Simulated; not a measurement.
# TbSn2Pt2, PBE: a self-consistent calculation at fixed positions

Program: an electronic-structure code (development build), plane waves with its own PAW datasets. The cell is a known structure type with other elements put in, at an estimated volume. It was generated, and needn't be a real material.

## Input

Lengths are in Å, energies in eV and positions fractional. Keys for the starting density, mixing and convergence are left out.

```yaml
crystal:
  lattice:
    - [0.0, 4.287075, 0.0]
    - [4.287075, 0.0, 0.0]
    - [2.143537, 2.143537, -5.565266]
  atoms:
    - { symbol: Tb, position: [0.0, 0.0, 0.0] }
    - { symbol: Sn, position: [0.3963, 0.3963, 0.2074] }
    - { symbol: Sn, position: [0.6037, 0.6037, 0.7926] }
    - { symbol: Pt, position: [0.75, 0.25, 0.5] }
    - { symbol: Pt, position: [0.25, 0.75, 0.5] }
kpoints:
  mp_grid: { grid: [5, 5, 3], shift: [0.5, 0.5, 0.5] }
magnetization:
  spin_polarized: false
scf:
  occupations: { method: gaussian, width: 0.0313 }
  lower_state_search: "off"
hamiltonian:
  pseudopotentials: { kind: paw }
  xc: pbe
basis:
  ecutwfc: 420
```

## Result

- Free energy: -47034.3770 eV per cell, -9406.8754 eV per atom (its zero depends on the PAW datasets)
- Energy extrapolated to zero smearing: -47034.3723 eV per cell
- Valence electrons: 83
- k-points at the start of the run: 24
- Spin: not polarised

Electrons near each atom are the smooth valence density's integral over a sphere (radii in Å: Tb 1.40, Sn 1.40, Pt 1.40). The spheres may overlap, only waves up to 11 Å⁻¹ are summed, and the values aren't ionic charges.

| Atom | Electrons |
|---|---|
| Tb 1 | 16.86 |
| Sn 2 | 12.75 |
| Sn 3 | 12.75 |
| Pt 4 | 16.99 |
| Pt 5 | 16.99 |

Long-wave Fourier components of the smooth valence density, as its integral over the cell times exp(-iG·r), in electrons:

| h k l | d, Å | Re | Im |
|---|---|---|---|
| 0 0 1 | 5.565 | -8.68 | 0.00 |
| 0 1 0 | 4.001 | -1.99 | 0.00 |
| 0 1 1 | 4.001 | -1.99 | 0.00 |
| 1 0 0 | 4.001 | -1.99 | 0.00 |
| 1 0 1 | 4.001 | -1.99 | 0.00 |
| 1 1 1 | 3.031 | 6.20 | 0.00 |
| 1 -1 0 | 3.031 | 6.19 | 0.00 |
| 0 1 2 | 2.805 | 16.7 | 0.00 |
| 0 1 -1 | 2.805 | 16.7 | 0.00 |
| 1 0 2 | 2.805 | 16.7 | 0.00 |
| 1 0 -1 | 2.805 | 16.7 | 0.00 |
| 0 0 2 | 2.783 | 18.0 | 0.00 |
| 1 1 2 | 2.662 | 33.6 | 0.00 |
| 1 1 0 | 2.662 | 33.6 | 0.00 |

A later search on this cell and these settings reached a state 3.2 meV per atom lower, so the state above isn't the ground state.
